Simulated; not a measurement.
# Eu2Sb4Ti2, PBE: a self-consistent calculation at fixed positions

Program: an electronic-structure code (development build), plane waves with its own PAW datasets. The cell is a known structure type with other elements put in, at an estimated volume. It was generated, and needn't be a real material.

## Input

Lengths are in Å, energies in eV and positions fractional. Keys for the starting density, mixing and convergence are left out.

```yaml
crystal:
  lattice:
    - [4.18706073, 0.0, 0.0]
    - [0.0, 4.18706073, 0.0]
    - [0.0, 0.0, 10.61877668]
  atoms:
    - { symbol: Eu, position: [0.25, 0.25, 0.23673] }
    - { symbol: Eu, position: [0.75, 0.75, 0.76327] }
    - { symbol: Sb, position: [0.75, 0.25, 0.0] }
    - { symbol: Sb, position: [0.25, 0.75, 0.0] }
    - { symbol: Sb, position: [0.75, 0.75, 0.33681] }
    - { symbol: Sb, position: [0.25, 0.25, 0.66319] }
    - { symbol: Ti, position: [0.75, 0.25, 0.5] }
    - { symbol: Ti, position: [0.25, 0.75, 0.5] }
kpoints:
  mp_grid: { grid: [4, 4, 2], shift: [0.5, 0.5, 0.0] }
magnetization:
  spin_polarized: true
scf:
  occupations: { method: gaussian, width: 0.0451 }
hamiltonian:
  pseudopotentials: { kind: paw }
  xc: pbe
basis:
  ecutwfc: 420
```

## Result

- Free energy: -48475.1531 eV per cell, -6059.3941 eV per atom (its zero depends on the PAW datasets)
- Energy extrapolated to zero smearing: -48475.1447 eV per cell
- Valence electrons: 118
- k-points at the start of the run: 16 (the crystal's symmetry wasn't imposed)
- Spin: collinear
- Total spin moment of the cell: about 0.0 μB

Electrons near each atom are the smooth valence density's integral over a sphere (radii in Å: Eu 1.40, Sb 1.40, Ti 1.40). The spheres may overlap, only waves up to 11 Å⁻¹ are summed, and the values aren't ionic charges. The spin moments are the program's own, from other spheres that don't overlap.

| Atom | Electrons | Spin moment, μB |
|---|---|---|
| Eu 1 | 14.89 | 6.65 |
| Eu 2 | 14.89 | -6.65 |
| Sb 3 | 13.20 | 0.00 |
| Sb 4 | 13.20 | 0.00 |
| Sb 5 | 13.46 | -0.03 |
| Sb 6 | 13.46 | 0.03 |
| Ti 7 | 11.00 | 0.01 |
| Ti 8 | 11.00 | 0.01 |

Long-wave Fourier components of the smooth valence density, as its integral over the cell times exp(-iG·r), in electrons:

| h k l | d, Å | Re | Im |
|---|---|---|---|
| 0 0 1 | 10.619 | -6.51 | 0.00 |
| 0 0 2 | 5.309 | 6.17 | 0.00 |
| 0 1 1 | 3.895 | -5.14 | 0.00 |
| 0 1 -1 | 3.895 | 5.14 | 0.00 |
| 1 0 1 | 3.895 | -5.14 | 0.00 |
| 1 0 -1 | 3.895 | 5.14 | 0.00 |
| 0 0 3 | 3.540 | 18.2 | 0.00 |
| 0 1 2 | 3.288 | -20.4 | 0.00 |
| 0 1 -2 | 3.288 | 20.4 | 0.00 |
| 1 0 2 | 3.288 | -20.4 | 0.00 |
| 1 0 -2 | 3.288 | 20.4 | 0.00 |
| 1 1 0 | 2.961 | -4.82 | 0.00 |
| 1 -1 0 | 2.961 | 4.82 | 0.00 |
| 1 1 1 | 2.852 | 10.5 | 0.00 |

A later search on this cell and these settings reached a state 1.5 meV per atom lower, so the state above isn't the ground state.
